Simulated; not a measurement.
# Rh2Nb6, a composed functional: a self-consistent calculation at fixed positions

Program: an electronic-structure code (development build), plane waves with its own PAW datasets. The cell is a known structure type with other elements put in, at an estimated volume. It was generated, and needn't be a real material.

## Input

Lengths are in Å, energies in eV and positions fractional. Keys for the starting density, mixing and convergence are left out.

```yaml
crystal:
  lattice:
    - [5.068789, 0.0, 0.0]
    - [0.0, 5.068789, 0.0]
    - [0.0, 0.0, 5.068789]
  atoms:
    - { symbol: Rh, position: [0.0, 0.0, 0.0] }
    - { symbol: Rh, position: [0.5, 0.5, 0.5] }
    - { symbol: Nb, position: [0.25, 0.0, 0.5] }
    - { symbol: Nb, position: [0.5, 0.75, 0.0] }
    - { symbol: Nb, position: [0.75, 0.0, 0.5] }
    - { symbol: Nb, position: [0.5, 0.25, 0.0] }
    - { symbol: Nb, position: [0.0, 0.5, 0.75] }
    - { symbol: Nb, position: [0.0, 0.5, 0.25] }
kpoints:
  mp_grid: { grid: [2, 2, 2], shift: [0, 0, 0] }
magnetization:
  spin_polarized: false
scf:
  occupations: { method: fermi_dirac }
hamiltonian:
  pseudopotentials: { kind: paw }
  xc: { preset: r2scan0, exx: 0.219 }
basis:
  ecutwfc: 500
```

## Result

The hybrid ran on the mesh above. Its free energy and density were then corrected to a 4×4×4 mesh, by adding the change that an r2SCAN run showed between the two meshes.

- Free energy: -40206.8893 eV per cell, -5025.8612 eV per atom (its zero depends on the PAW datasets)
- Valence electrons: 112
- k-points at the start of the run: 4
- Spin: not polarised

Electrons near each atom are the smooth valence density's integral over a sphere (radii in Å: Rh 1.40, Nb 1.40). The spheres may overlap, only waves up to 11 Å⁻¹ are summed, and the values aren't ionic charges.

| Atom | Electrons |
|---|---|
| Rh 1 | 16.58 |
| Rh 2 | 16.58 |
| Nb 3 | 11.55 |
| Nb 4 | 11.55 |
| Nb 5 | 11.55 |
| Nb 6 | 11.55 |
| Nb 7 | 11.55 |
| Nb 8 | 11.55 |

Long-wave Fourier components of the smooth valence density, as its integral over the cell times exp(-iG·r), in electrons:

| h k l | d, Å | Re | Im |
|---|---|---|---|
| 0 1 1 | 3.584 | 8.25 | 0.00 |
| 0 1 -1 | 3.584 | 8.25 | 0.00 |
| 1 0 1 | 3.584 | 8.25 | 0.00 |
| 1 0 -1 | 3.584 | 8.25 | 0.00 |
| 1 1 0 | 3.584 | 8.25 | 0.00 |
| 1 -1 0 | 3.584 | 8.25 | 0.00 |
| 0 0 2 | 2.534 | 29.4 | 0.00 |
| 0 2 0 | 2.534 | 29.4 | 0.00 |
| 2 0 0 | 2.534 | 29.4 | 0.00 |
| 0 1 2 | 2.267 | 18.2 | 0.00 |
| 0 1 -2 | 2.267 | 18.2 | 0.00 |
| 0 2 1 | 2.267 | -18.2 | 0.00 |
| 0 2 -1 | 2.267 | -18.2 | 0.00 |
| 1 0 2 | 2.267 | -18.2 | 0.00 |

This state isn't known to be the ground state.
